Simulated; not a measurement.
# I2Na2N3H8, PBE: a self-consistent calculation at fixed positions

Program: an electronic-structure code (development build), plane waves with its own PAW datasets. The cell is a crystal's, with a point defect. It was generated, and needn't be a real material.

## Input

Lengths are in Å, energies in eV and positions fractional. Keys for the starting density, mixing and convergence are left out.

```yaml
crystal:
  lattice:
    - [5.938321, 0.01512, -0.008622]
    - [-2.939798, 6.606036, -0.070449]
    - [-1.052178, -3.246259, 6.420837]
  atoms:
    - { symbol: I, position: [0.129171, 0.8731, 0.218591] }
    - { symbol: I, position: [0.859771, 0.118174, 0.776895] }
    - { symbol: Na, position: [0.821261, 0.639269, 0.479788] }
    - { symbol: Na, position: [0.178313, 0.355373, 0.515835] }
    - { symbol: "N", position: [0.621945, 0.489002, 0.711732] }
    - { symbol: "N", position: [0.211315, 0.718226, 0.71112] }
    - { symbol: "N", position: [0.785091, 0.278936, 0.289219] }
    - { symbol: H, position: [0.382745, 0.847992, 0.729961] }
    - { symbol: H, position: [0.617865, 0.149682, 0.26657] }
    - { symbol: H, position: [0.215093, 0.750341, 0.851534] }
    - { symbol: H, position: [0.788444, 0.258039, 0.148512] }
    - { symbol: H, position: [0.273663, 0.377302, 0.154634] }
    - { symbol: H, position: [0.725029, 0.614873, 0.843375] }
    - { symbol: H, position: [0.344222, 0.632868, 0.285953] }
    - { symbol: H, position: [0.65319, 0.367589, 0.719437] }
kpoints:
  mp_grid: { grid: [4, 3, 3], shift: [0.5, 0.5, 0.5] }
magnetization:
  spin_polarized: false
scf:
  occupations: { method: fermi_dirac }
  lower_state_search: "off"
hamiltonian:
  pseudopotentials: { kind: paw }
  xc: pbe
basis:
  ecutwfc: 420
```

## Result

- Free energy: -19274.6017 eV per cell, -1284.9734 eV per atom (its zero depends on the PAW datasets)
- Energy extrapolated to zero smearing: -19274.4198 eV per cell
- Valence electrons: 75
- k-points at the start of the run: 18
- Spin: not polarised

Electrons near each atom are the smooth valence density's integral over a sphere (radii in Å: I 1.40, Na 1.40, N 1.02, H 0.66). The spheres may overlap, only waves up to 11 Å⁻¹ are summed, and the values aren't ionic charges.

| Atom | Electrons |
|---|---|
| I 1 | 15.03 |
| I 2 | 15.02 |
| Na 3 | 8.32 |
| Na 4 | 8.34 |
| N 5 | 5.19 |
| N 6 | 5.14 |
| N 7 | 5.16 |
| H 8 | 0.97 |
| H 9 | 1.02 |
| H 10 | 1.09 |
| H 11 | 1.03 |
| H 12 | 0.45 |
| H 13 | 1.14 |
| H 14 | 0.44 |
| H 15 | 1.03 |

Long-wave Fourier components of the smooth valence density, as its integral over the cell times exp(-iG·r), in electrons:

| h k l | d, Å | Re | Im |
|---|---|---|---|
| 0 0 1 | 6.382 | -12.8 | 4.37 |
| 0 1 -1 | 5.876 | 4.36 | 4.37 |
| 0 1 0 | 5.869 | 2.91 | 0.02 |
| 1 -1 0 | 5.393 | -2.80 | -3.46 |
| 1 0 0 | 5.105 | 22.2 | 3.66 |
| 1 0 -1 | 4.882 | 10.7 | 2.86 |
| 1 -1 1 | 4.253 | -26.3 | 3.03 |
| 1 -1 -1 | 3.997 | 15.5 | -2.03 |
| 0 1 -2 | 3.581 | -23.7 | -1.63 |
| 0 1 1 | 3.576 | 20.8 | -2.65 |
| 1 1 -1 | 3.549 | 16.2 | -1.96 |
| 1 0 1 | 3.453 | -13.7 | -4.02 |
| 1 -2 1 | 3.435 | -18.0 | -3.13 |
| 1 -2 0 | 3.362 | -31.7 | 3.66 |

This state isn't known to be the ground state.
